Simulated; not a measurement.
# Cs2F2O4S2, PBE: a self-consistent calculation at fixed positions

Program: an electronic-structure code (development build), plane waves with its own PAW datasets. The cell is a known structure type with other elements put in, then strained and with its atoms displaced. It was generated, and needn't be a real material.

## Input

Lengths are in Å, energies in eV and positions fractional. Keys for the starting density, mixing and convergence are left out.

```yaml
crystal:
  lattice:
    - [7.02862, -0.004318, 0.009158]
    - [-0.003532, 5.740878, -0.096172]
    - [-1.391959, -0.074955, 4.522287]
  atoms:
    - { symbol: Cs, position: [0.282109, 0.260142, 0.152445] }
    - { symbol: Cs, position: [0.715567, 0.75092, 0.834031] }
    - { symbol: F, position: [0.871039, 0.23693, 0.756093] }
    - { symbol: F, position: [0.121024, 0.742589, 0.233744] }
    - { symbol: O, position: [0.711334, 0.056776, 0.345769] }
    - { symbol: O, position: [0.295764, 0.534372, 0.686233] }
    - { symbol: O, position: [0.301258, 0.961318, 0.66001] }
    - { symbol: O, position: [0.699304, 0.489253, 0.339601] }
    - { symbol: S, position: [0.821433, 0.253013, 0.436284] }
    - { symbol: S, position: [0.18528, 0.750242, 0.565722] }
kpoints:
  mp_grid: { grid: [3, 3, 4], shift: [0.5, 0.0, 0.0] }
magnetization:
  spin_polarized: false
scf:
  occupations: { method: gaussian, width: 0.066 }
  lower_state_search: "off"
hamiltonian:
  pseudopotentials: { kind: paw }
  xc: pbe
total_charge: 1
basis:
  ecutwfc: 420
```

## Result

- Free energy: -17035.0567 eV per cell, -1703.5057 eV per atom (its zero depends on the PAW datasets)
- Energy extrapolated to zero smearing: -17035.0440 eV per cell
- Valence electrons: 67
- k-points at the start of the run: 19
- Spin: not polarised

Electrons near each atom are the smooth valence density's integral over a sphere (radii in Å: Cs 1.40, F 0.96, O 0.95, S 1.32). The spheres may overlap, only waves up to 11 Å⁻¹ are summed, and the values aren't ionic charges.

| Atom | Electrons |
|---|---|
| Cs 1 | 6.71 |
| Cs 2 | 6.72 |
| F 3 | 6.94 |
| F 4 | 6.88 |
| O 5 | 6.09 |
| O 6 | 5.82 |
| O 7 | 5.92 |
| O 8 | 5.69 |
| S 9 | 9.25 |
| S 10 | 8.87 |

Long-wave Fourier components of the smooth valence density, as its integral over the cell times exp(-iG·r), in electrons:

| h k l | d, Å | Re | Im |
|---|---|---|---|
| 1 0 0 | 6.720 | 3.87 | 0.25 |
| 0 1 0 | 5.739 | -0.64 | 0.24 |
| 0 0 1 | 4.522 | -11.1 | 0.79 |
| 1 0 -1 | 4.396 | -3.28 | -0.83 |
| 1 -1 0 | 4.388 | -9.05 | 0.88 |
| 1 1 0 | 4.340 | 9.96 | 0.54 |
| 0 1 -1 | 3.611 | 0.88 | -0.75 |
| 1 1 -1 | 3.533 | -19.2 | 0.84 |
| 0 1 1 | 3.495 | -2.08 | 1.20 |
| 1 -1 -1 | 3.448 | 20.4 | 0.61 |
| 2 0 0 | 3.360 | -26.1 | 0.42 |
| 1 0 1 | 3.327 | 4.00 | -1.90 |
| 2 0 -1 | 3.180 | 23.2 | 0.68 |
| 1 -1 1 | 2.917 | -1.03 | 0.10 |

This state isn't known to be the ground state.
